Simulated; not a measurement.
# Al2HgSe4, r2SCAN: a self-consistent calculation at fixed positions

Program: an electronic-structure code (development build), plane waves with its own PAW datasets. The cell matches entry 1537368 of the Crystallography Open Database, at 0.999 times its volume per atom.

## Input

Lengths are in Å, energies in eV and positions fractional. Keys for the starting density, mixing and convergence are left out.

```yaml
crystal:
  lattice:
    - [0.0, 5.706753, 0.0]
    - [5.706753, 0.0, 0.0]
    - [2.853376, 2.853376, -5.368826]
  atoms:
    - { symbol: Al, position: [0.75, 0.25, 0.5] }
    - { symbol: Hg, position: [0.0, 0.0, 0.0] }
    - { symbol: Se, position: [0.403, 0.413, 0.724] }
    - { symbol: Se, position: [0.587, 0.127, 0.276] }
    - { symbol: Se, position: [0.873, 0.863, 0.724] }
    - { symbol: Se, position: [0.137, 0.597, 0.276] }
    - { symbol: Al, position: [0.5, 0.5, 0.0] }
kpoints:
  mp_grid: { grid: [4, 4, 4], shift: [0.0, 0.0, 0.0] }
magnetization:
  spin_polarized: false
scf:
  occupations: { method: fermi_dirac }
  lower_state_search: "off"
hamiltonian:
  pseudopotentials: { kind: paw }
  xc: r2scan
basis:
  ecutwfc: 500
```

## Result

- Free energy: -36826.8990 eV per cell, -5260.9856 eV per atom (its zero depends on the PAW datasets)
- Energy extrapolated to zero smearing: -36826.8990 eV per cell
- Valence electrons: 90
- k-points at the start of the run: 14
- Spin: not polarised

Electrons near each atom are the smooth valence density's integral over a sphere (radii in Å: Al 1.40, Hg 1.40, Se 1.40). The spheres may overlap, only waves up to 11 Å⁻¹ are summed, and the values aren't ionic charges.

| Atom | Electrons |
|---|---|
| Al 1 | 2.25 |
| Hg 2 | 18.63 |
| Se 3 | 15.22 |
| Se 4 | 15.22 |
| Se 5 | 15.22 |
| Se 6 | 15.22 |
| Al 7 | 2.31 |

Long-wave Fourier components of the smooth valence density, as its integral over the cell times exp(-iG·r), in electrons:

| h k l | d, Å | Re | Im |
|---|---|---|---|
| 0 0 1 | 5.369 | 7.83 | 0.00 |
| 0 1 1 | 5.039 | 10.6 | 0.20 |
| 1 0 1 | 5.039 | 10.6 | -0.20 |
| 0 1 0 | 5.039 | 10.6 | -0.20 |
| 1 0 0 | 5.039 | 10.6 | 0.20 |
| 1 -1 0 | 4.035 | 15.8 | 0.00 |
| 1 1 1 | 4.035 | 15.8 | 0.00 |
| 1 1 2 | 3.226 | 14.3 | -44.4 |
| 1 -1 1 | 3.226 | 14.3 | 44.4 |
| 1 -1 -1 | 3.226 | 14.3 | -44.4 |
| 1 1 0 | 3.226 | 14.3 | 44.4 |
| 0 1 2 | 3.032 | 16.9 | -1.03 |
| 1 0 2 | 3.032 | 16.9 | 1.03 |
| 0 1 -1 | 3.032 | 16.9 | 1.03 |

This state isn't known to be the ground state.
